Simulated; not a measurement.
# AlPt, ωPBEh: a self-consistent calculation at fixed positions

Program: an electronic-structure code (development build), plane waves with its own PAW datasets. The cell is a known structure type with other elements put in, at an estimated volume. It was generated, and needn't be a real material.

## Input

Lengths are in Å, energies in eV and positions fractional. Keys for the starting density, mixing and convergence are left out.

```yaml
crystal:
  lattice:
    - [2.763858, 0.0, 0.0]
    - [0.0, 2.763858, 0.0]
    - [0.0, 0.0, 3.314695]
  atoms:
    - { symbol: Al, position: [0.0, 0.0, 0.0] }
    - { symbol: Pt, position: [0.5, 0.5, 0.5] }
kpoints:
  mp_grid: { grid: [4, 4, 3], shift: [0, 0, 0] }
magnetization:
  spin_polarized: false
scf:
  occupations: { method: fermi_dirac, width: 0.0327 }
hamiltonian:
  pseudopotentials: { kind: paw }
  xc: wpbeh
basis:
  ecutwfc: 420
```

## Result

The hybrid ran on the mesh above. Its free energy and density were then corrected to a 6×6×5 mesh, by adding the change that a PBE run showed between the two meshes.

- Free energy: -13054.0071 eV per cell, -6527.0035 eV per atom (its zero depends on the PAW datasets)
- Valence electrons: 21
- k-points at the start of the run: 12
- Spin: not polarised

Electrons near each atom are the smooth valence density's integral over a sphere (radii in Å: Al 1.40, Pt 1.40). The spheres may overlap, only waves up to 11 Å⁻¹ are summed, and the values aren't ionic charges.

| Atom | Electrons |
|---|---|
| Al 1 | 2.87 |
| Pt 2 | 17.54 |

Long-wave Fourier components of the smooth valence density, as the integral over the cell of the density times exp(-iG·r), in electrons:

| h k l | d, Å | Re | Im |
|---|---|---|---|
| 0 0 1 | 3.315 | -11.1 | 0.00 |
| 0 1 0 | 2.764 | -9.72 | 0.00 |
| 1 0 0 | 2.764 | -9.72 | 0.00 |
| 0 1 1 | 2.123 | 6.90 | 0.00 |
| 0 1 -1 | 2.123 | 6.90 | 0.00 |
| 1 0 1 | 2.123 | 6.90 | 0.00 |
| 1 0 -1 | 2.123 | 6.90 | 0.00 |
| 1 1 0 | 1.954 | 5.95 | 0.00 |
| 1 -1 0 | 1.954 | 5.95 | 0.00 |
| 1 1 1 | 1.683 | -4.64 | 0.00 |
| 1 1 -1 | 1.683 | -4.64 | 0.00 |
| 1 -1 1 | 1.683 | -4.64 | 0.00 |
| 1 -1 -1 | 1.683 | -4.64 | 0.00 |
| 0 0 2 | 1.657 | 4.05 | 0.00 |

This state isn't known to be the ground state.
